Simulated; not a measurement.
# O6Cr2, r2SCAN +U: a self-consistent calculation at fixed positions

Program: an electronic-structure code (development build), plane waves with its own PAW datasets. The cell is strained, with displaced atoms. It was generated, and needn't be a real material.

## Input

Lengths are in Å, energies in eV and positions fractional. Keys for the starting density, mixing and convergence are left out.

```yaml
crystal:
  lattice:
    - [2.41143159, 4.29132939, 0.03777754]
    - [2.45151049, -4.3137599, -0.00833241]
    - [-0.03531079, -0.03094653, -5.80146494]
  atoms:
    - { symbol: O, position: [0.14564575, 0.45877267, 0.74280006], spin: 0.0 }
    - { symbol: O, position: [0.46355293, 0.14362979, 0.23962627], spin: 0.0 }
    - { symbol: Cr, position: [0.90363031, 0.10565018, 0.74682688], spin: 3.0 }
    - { symbol: Cr, position: [0.09389475, 0.89392437, 0.23755444], spin: 3.0 }
    - { symbol: O, position: [0.87728748, 0.86836446, 0.00606666], spin: 0.0 }
    - { symbol: O, position: [0.87987634, 0.89085144, 0.49874095], spin: 0.0 }
    - { symbol: O, position: [0.65327226, 0.20766231, 0.74283871], spin: 0.0 }
    - { symbol: O, position: [0.20747327, 0.66026032, 0.2504565], spin: 0.0 }
kpoints:
  mp_grid: { grid: [4, 4, 3], shift: [0.5, 0.5, 0.0] }
magnetization:
  spin_polarized: true
scf:
  occupations: { method: fermi_dirac, width: 0.0399 }
hamiltonian:
  pseudopotentials: { kind: paw }
  xc: r2scan
  hubbard:
    projectors: all-electron-ortho-atomic
    sites: [{ species: Cr, l: d, u_eff: 3.13 }]
basis:
  ecutwfc: 500
```

## Result

- Free energy: -10163.8298 eV per cell, -1270.4787 eV per atom (its zero depends on the PAW datasets)
- Energy extrapolated to zero smearing: -10163.8298 eV per cell
- Valence electrons: 64
- k-points at the start of the run: 24
- Spin: collinear, with every site's spin moment under 0.01 μB

Electrons near each atom are the smooth valence density's integral over a sphere (radii in Å: O 0.95, Cr 1.40). The spheres may overlap, only waves up to 11 Å⁻¹ are summed, and the values aren't ionic charges.

| Atom | Electrons |
|---|---|
| O 1 | 5.76 |
| O 2 | 5.67 |
| Cr 3 | 16.58 |
| Cr 4 | 16.81 |
| O 5 | 5.78 |
| O 6 | 5.71 |
| O 7 | 5.71 |
| O 8 | 5.77 |

Long-wave Fourier components of the smooth valence density, as the integral over the cell of the density times exp(-iG·r), in electrons:

| h k l | d, Å | Re | Im |
|---|---|---|---|
| 0 0 1 | 5.801 | 0.51 | -0.27 |
| 1 -1 0 | 4.302 | 2.94 | -0.05 |
| 0 1 0 | 4.250 | 21.4 | 1.15 |
| 1 0 0 | 4.216 | 21.8 | 1.33 |
| 1 -1 -1 | 3.474 | 24.9 | -1.90 |
| 1 -1 1 | 3.438 | -24.1 | -2.04 |
| 0 1 -1 | 3.437 | -18.1 | 5.00 |
| 1 0 -1 | 3.437 | 16.9 | -3.93 |
| 0 1 1 | 3.420 | 18.7 | -2.80 |
| 1 0 1 | 3.385 | -16.5 | 2.80 |
| 0 0 2 | 2.900 | -26.2 | -3.39 |
| 1 -2 0 | 2.481 | 5.17 | -13.6 |
| 2 -1 0 | 2.460 | 6.57 | 13.7 |
| 1 1 0 | 2.431 | 15.1 | 17.9 |

This state isn't known to be the ground state.
